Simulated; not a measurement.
# Cr2O8V2, r2SCAN: a self-consistent calculation at fixed positions

Program: an electronic-structure code (development build), plane waves with its own PAW datasets. The cell matches entry 1537316 of the Crystallography Open Database, at 1.029 times its volume per atom.

## Input

Lengths are in Å, energies in eV and positions fractional. Keys for the starting density, mixing and convergence are left out.

```yaml
crystal:
  lattice:
    - [2.810805, 4.143514, 0.0]
    - [2.810805, -4.143514, 0.0]
    - [0.0, 0.0, -6.034547]
  atoms:
    - { symbol: Cr, position: [0.0, 0.0, 0.0] }
    - { symbol: Cr, position: [0.0, 0.0, 0.5] }
    - { symbol: O, position: [0.241, 0.759, 0.974] }
    - { symbol: O, position: [0.759, 0.241, 0.474] }
    - { symbol: O, position: [0.759, 0.241, 0.026] }
    - { symbol: O, position: [0.241, 0.759, 0.526] }
    - { symbol: O, position: [0.726, 0.776, 0.75] }
    - { symbol: O, position: [0.274, 0.224, 0.25] }
    - { symbol: O, position: [0.776, 0.726, 0.25] }
    - { symbol: O, position: [0.224, 0.274, 0.75] }
    - { symbol: V, position: [0.355, 0.645, 0.75] }
    - { symbol: V, position: [0.645, 0.355, 0.25] }
kpoints:
  mp_grid: { grid: [4, 4, 3], shift: [0.0, 0.0, 0.5] }
magnetization:
  spin_polarized: false
scf:
  occupations: { method: fermi_dirac }
  lower_state_search: "off"
hamiltonian:
  pseudopotentials: { kind: paw }
  xc: r2scan
basis:
  ecutwfc: 500
```

## Result

- Free energy: -17152.0092 eV per cell, -1429.3341 eV per atom (its zero depends on the PAW datasets)
- Energy extrapolated to zero smearing: -17151.7790 eV per cell
- Valence electrons: 102
- k-points at the start of the run: 14
- Spin: not polarised

Electrons near each atom are the smooth valence density's integral over a sphere (radii in Å: Cr 1.40, O 0.95, V 1.40). The spheres may overlap, only waves up to 11 Å⁻¹ are summed, and the values aren't ionic charges.

| Atom | Electrons |
|---|---|
| Cr 1 | 13.56 |
| Cr 2 | 13.56 |
| O 3 | 5.77 |
| O 4 | 5.77 |
| O 5 | 5.77 |
| O 6 | 5.77 |
| O 7 | 5.77 |
| O 8 | 5.77 |
| O 9 | 5.77 |
| O 10 | 5.77 |
| V 11 | 15.13 |
| V 12 | 15.13 |

Long-wave Fourier components of the smooth valence density, as its integral over the cell times exp(-iG·r), in electrons:

| h k l | d, Å | Re | Im |
|---|---|---|---|
| 0 1 0 | 4.652 | 11.5 | 0.00 |
| 1 0 0 | 4.652 | 11.5 | 0.00 |
| 1 -1 0 | 4.144 | 15.8 | 0.00 |
| 0 1 1 | 3.684 | -17.8 | 0.00 |
| 0 1 -1 | 3.684 | 17.8 | 0.00 |
| 1 0 1 | 3.684 | 17.8 | 0.00 |
| 1 0 -1 | 3.684 | -17.8 | 0.00 |
| 1 -1 1 | 3.416 | -22.6 | 0.00 |
| 1 -1 -1 | 3.416 | 22.6 | 0.00 |
| 0 0 2 | 3.017 | 1.02 | 0.00 |
| 1 1 0 | 2.811 | 33.1 | 0.00 |
| 0 1 2 | 2.531 | 26.0 | 0.00 |
| 0 1 -2 | 2.531 | 26.0 | 0.00 |
| 1 0 2 | 2.531 | 26.0 | 0.00 |

This state isn't known to be the ground state.
